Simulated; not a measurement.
# AgLa, PBE: a self-consistent calculation at fixed positions

Program: an electronic-structure code (development build), plane waves with its own PAW datasets. The cell is a known structure type with other elements put in, then strained and with its atoms displaced. It was generated, and needn't be a real material.

## Input

Lengths are in Å, energies in eV and positions fractional. Keys for the starting density, mixing and convergence are left out.

```yaml
crystal:
  lattice:
    - [3.676269, 0.050754, 0.020024]
    - [0.050754, 3.748359, -0.047927]
    - [0.020024, -0.047927, 3.687031]
  atoms:
    - { symbol: Ag, position: [0.468669, 0.435358, 0.493825] }
    - { symbol: La, position: [0.039024, 0.874009, 0.033549] }
kpoints:
  mp_grid: { grid: [5, 5, 5], shift: [0.5, 0.5, 0.0] }
magnetization:
  spin_polarized: false
scf:
  occupations: { method: fermi_dirac, width: 0.1054 }
  lower_state_search: "off"
hamiltonian:
  pseudopotentials: { kind: paw }
  xc: pbe
basis:
  ecutwfc: 420
```

## Result

- Free energy: -13840.8779 eV per cell, -6920.4389 eV per atom (its zero depends on the PAW datasets)
- Energy extrapolated to zero smearing: -13840.8358 eV per cell
- Valence electrons: 30
- k-points at the start of the run: 63
- Spin: not polarised

Electrons near each atom are the smooth valence density's integral over a sphere (radii in Å: Ag 1.40, La 1.40). The spheres may overlap, only waves up to 11 Å⁻¹ are summed, and the values aren't ionic charges.

| Atom | Electrons |
|---|---|
| Ag 1 | 18.19 |
| La 2 | 8.29 |

Long-wave Fourier components of the smooth valence density, as its integral over the cell times exp(-iG·r), in electrons:

| h k l | d, Å | Re | Im |
|---|---|---|---|
| 0 1 0 | 3.746 | -9.46 | -1.80 |
| 0 0 1 | 3.686 | -9.09 | -1.70 |
| 1 0 0 | 3.675 | -8.88 | -4.13 |
| 0 1 -1 | 2.662 | 12.4 | 6.75 |
| 1 1 0 | 2.660 | 12.1 | 8.12 |
| 1 0 1 | 2.618 | 13.7 | 1.30 |
| 0 1 1 | 2.594 | 12.6 | 6.44 |
| 1 -1 0 | 2.588 | 12.4 | -4.85 |
| 1 0 -1 | 2.588 | 14.0 | 1.66 |
| 1 1 -1 | 2.168 | -6.33 | -3.56 |
| 1 1 1 | 2.147 | -5.46 | -4.80 |
| 1 -1 1 | 2.144 | -8.31 | -0.29 |
| 1 -1 -1 | 2.093 | -7.32 | 0.86 |
| 0 2 0 | 1.873 | 5.20 | 6.48 |

This state isn't known to be the ground state.
